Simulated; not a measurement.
# Sb2Tm2, a composed functional: a self-consistent calculation at fixed positions

Program: an electronic-structure code (development build), plane waves with its own PAW datasets. The cell is strained, with displaced atoms. It was generated, and needn't be a real material.

## Input

Lengths are in Å, energies in eV and positions fractional. Keys for the starting density, mixing and convergence are left out.

```yaml
crystal:
  lattice:
    - [-3.118761, -0.084121, 3.172866]
    - [3.10867, -0.09688, 3.162775]
    - [-0.012759, 6.392822, -0.181001]
  atoms:
    - { symbol: Sb, position: [0.987078, 0.97581, 0.963438] }
    - { symbol: Sb, position: [0.567419, 0.458839, 0.531999] }
    - { symbol: Tm, position: [0.074256, 0.998172, 0.482855] }
    - { symbol: Tm, position: [0.505542, 0.441411, 0.029911] }
kpoints:
  mp_grid: { grid: [4, 4, 3], shift: [0.5, 0.0, 0.5] }
magnetization:
  spin_polarized: false
scf:
  occupations: { method: fermi_dirac }
  lower_state_search: "off"
hamiltonian:
  pseudopotentials: { kind: paw }
  xc: { exchange: { rpw86: 0.8, slater: 0.2 }, correlation: lyp }
basis:
  ecutwfc: 420
```

## Result

- Free energy: -38750.3862 eV per cell, -9687.5965 eV per atom (its zero depends on the PAW datasets)
- Energy extrapolated to zero smearing: -38749.9933 eV per cell
- Valence electrons: 76
- k-points at the start of the run: 24
- Spin: not polarised

Electrons near each atom are the smooth valence density's integral over a sphere (radii in Å: Sb 1.40, Tm 1.40). The spheres may overlap, only waves up to 11 Å⁻¹ are summed, and the values aren't ionic charges.

| Atom | Electrons |
|---|---|
| Sb 1 | 13.25 |
| Sb 2 | 13.27 |
| Tm 3 | 20.82 |
| Tm 4 | 20.81 |

Long-wave Fourier components of the smooth valence density, as its integral over the cell times exp(-iG·r), in electrons:

| h k l | d, Å | Re | Im |
|---|---|---|---|
| 0 0 1 | 6.385 | -0.33 | -0.44 |
| 1 0 0 | 4.446 | -1.01 | -2.09 |
| 0 1 0 | 4.431 | 1.51 | -7.78 |
| 0 1 -1 | 3.716 | -12.4 | -3.72 |
| 1 0 -1 | 3.714 | -11.4 | 2.99 |
| 1 0 1 | 3.587 | -14.9 | 7.02 |
| 0 1 1 | 3.570 | -14.4 | -0.73 |
| 0 0 2 | 3.192 | 48.2 | -2.01 |
| 1 1 0 | 3.164 | 48.1 | -1.19 |
| 1 -1 0 | 3.114 | 45.3 | -20.1 |
| 1 1 -1 | 2.901 | 0.34 | 15.6 |
| 1 -1 1 | 2.803 | 1.41 | 4.84 |
| 1 -1 -1 | 2.794 | 2.74 | 6.54 |
| 1 1 1 | 2.773 | 0.42 | 13.9 |

This state isn't known to be the ground state.
